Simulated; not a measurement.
# S4CdP, PBE: a self-consistent calculation at fixed positions

Program: an electronic-structure code (development build), plane waves with its own PAW datasets. The cell is a known structure type with other elements put in, at an estimated volume. It was generated, and needn't be a real material.

## Input

Lengths are in Å, energies in eV and positions fractional. Keys for the starting density, mixing and convergence are left out.

```yaml
crystal:
  lattice:
    - [0.0, 5.560838, 0.0]
    - [5.560838, 0.0, 0.0]
    - [2.780419, 2.780419, -4.478932]
  atoms:
    - { symbol: S, position: [0.3691, 0.4359, 0.7396] }
    - { symbol: S, position: [0.5641, 0.1087, 0.2604] }
    - { symbol: S, position: [0.8913, 0.8245, 0.7396] }
    - { symbol: S, position: [0.1755, 0.6309, 0.2604] }
    - { symbol: Cd, position: [0.0, 0.0, 0.0] }
    - { symbol: P, position: [0.25, 0.75, 0.5] }
kpoints:
  mp_grid: { grid: [4, 4, 4], shift: [0.0, 0.0, 0.0] }
magnetization:
  spin_polarized: false
scf:
  occupations: { method: fermi_dirac }
  lower_state_search: "off"
hamiltonian:
  pseudopotentials: { kind: paw }
  xc: pbe
total_charge: 1
basis:
  ecutwfc: 420
```

## Result

- Free energy: -12624.0610 eV per cell, -2104.0102 eV per atom (its zero depends on the PAW datasets)
- Energy extrapolated to zero smearing: -12623.9527 eV per cell
- Valence electrons: 48
- k-points at the start of the run: 14
- Spin: not polarised

Electrons near each atom are the smooth valence density's integral over a sphere (radii in Å: S 1.32, Cd 1.40, P 1.39). The spheres may overlap, only waves up to 11 Å⁻¹ are summed, and the values aren't ionic charges.

| Atom | Electrons |
|---|---|
| S 1 | 5.30 |
| S 2 | 5.30 |
| S 3 | 5.30 |
| S 4 | 5.30 |
| Cd 5 | 18.82 |
| P 6 | 5.71 |

Long-wave Fourier components of the smooth valence density, as its integral over the cell times exp(-iG·r), in electrons:

| h k l | d, Å | Re | Im |
|---|---|---|---|
| 0 1 0 | 4.724 | 15.0 | 5.67 |
| 0 1 1 | 4.724 | 15.0 | -5.67 |
| 1 0 0 | 4.724 | 15.0 | -5.67 |
| 1 0 1 | 4.724 | 15.0 | 5.67 |
| 0 0 1 | 4.479 | 12.2 | 0.00 |
| 1 1 1 | 3.932 | 12.6 | 0.00 |
| 1 -1 0 | 3.932 | 12.6 | 0.00 |
| 1 1 0 | 2.955 | 14.9 | 9.31 |
| 1 1 2 | 2.955 | 14.9 | -9.31 |
| 1 -1 1 | 2.955 | 14.9 | 9.31 |
| 1 -1 -1 | 2.955 | 14.9 | -9.31 |
| 0 2 1 | 2.780 | 6.40 | 0.00 |
| 2 0 1 | 2.780 | 6.40 | 0.00 |
| 0 1 2 | 2.631 | 13.0 | 0.04 |

This state isn't known to be the ground state.
